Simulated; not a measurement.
# NaZn4As3, a composed functional: a self-consistent calculation at fixed positions

Program: an electronic-structure code (development build), plane waves with its own PAW datasets. The cell matches entry 4326072 of the Crystallography Open Database, at 0.986 times its volume per atom.

## Input

Lengths are in Å, energies in eV and positions fractional. Keys for the starting density, mixing and convergence are left out.

```yaml
crystal:
  lattice:
    - [2.074601, 3.593307, 0.0]
    - [-2.074601, 3.593307, 0.0]
    - [0.0, -2.395538, 10.900266]
  atoms:
    - { symbol: Na, position: [0.5, 0.5, 0.5] }
    - { symbol: Zn, position: [0.09206, 0.09206, 0.27618] }
    - { symbol: Zn, position: [0.90794, 0.90794, 0.72382] }
    - { symbol: Zn, position: [0.3006, 0.3006, 0.9018] }
    - { symbol: Zn, position: [0.6994, 0.6994, 0.0982] }
    - { symbol: As, position: [0.22599, 0.22599, 0.67797] }
    - { symbol: As, position: [0.77401, 0.77401, 0.32203] }
    - { symbol: As, position: [0.0, 0.0, 0.0] }
kpoints:
  mp_grid: { grid: [3, 3, 1], shift: [0, 0, 0] }
magnetization:
  spin_polarized: false
scf:
  occupations: { method: fermi_dirac }
hamiltonian:
  pseudopotentials: { kind: paw }
  xc:
    exchange: pbe
    correlation: pbe
    exx: { coeff: 0.27, omega: 0.324 }
basis:
  ecutwfc: 420
```

## Result

The hybrid ran on the mesh above. Its free energy and density were then corrected to a 5×5×2 mesh, by adding the change that a PBE run showed between the two meshes.

- Free energy: -29337.1918 eV per cell, -3667.1490 eV per atom (its zero depends on the PAW datasets)
- Valence electrons: 102
- k-points at the start of the run: 4
- Spin: not polarised

Electrons near each atom are the smooth valence density's integral over a sphere (radii in Å: Na 1.40, Zn 1.40, As 1.40). The spheres may overlap, only waves up to 11 Å⁻¹ are summed, and the values aren't ionic charges.

| Atom | Electrons |
|---|---|
| Na 1 | 8.29 |
| Zn 2 | 11.32 |
| Zn 3 | 11.32 |
| Zn 4 | 11.23 |
| Zn 5 | 11.23 |
| As 6 | 14.30 |
| As 7 | 14.30 |
| As 8 | 14.24 |

Long-wave Fourier components of the smooth valence density, as its integral over the cell times exp(-iG·r), in electrons:

| h k l | d, Å | Re | Im |
|---|---|---|---|
| 0 0 1 | 10.900 | 8.19 | 0.00 |
| 0 0 2 | 5.450 | -8.30 | 0.00 |
| 0 0 3 | 3.633 | 30.0 | 0.00 |
| 1 0 0 | 3.572 | 17.1 | 0.00 |
| 0 1 0 | 3.572 | 17.1 | 0.00 |
| 1 1 -1 | 3.572 | 17.1 | 0.00 |
| 0 1 -1 | 3.510 | -10.4 | 0.00 |
| 1 0 -1 | 3.510 | -10.4 | 0.00 |
| 1 1 0 | 3.510 | -10.4 | 0.00 |
| 0 1 1 | 3.290 | 28.5 | 0.00 |
| 1 0 1 | 3.290 | 28.5 | 0.00 |
| 1 1 -2 | 3.290 | 28.5 | 0.00 |
| 0 1 -2 | 3.149 | -16.1 | 0.00 |
| 1 0 -2 | 3.149 | -16.1 | 0.00 |

This state isn't known to be the ground state.
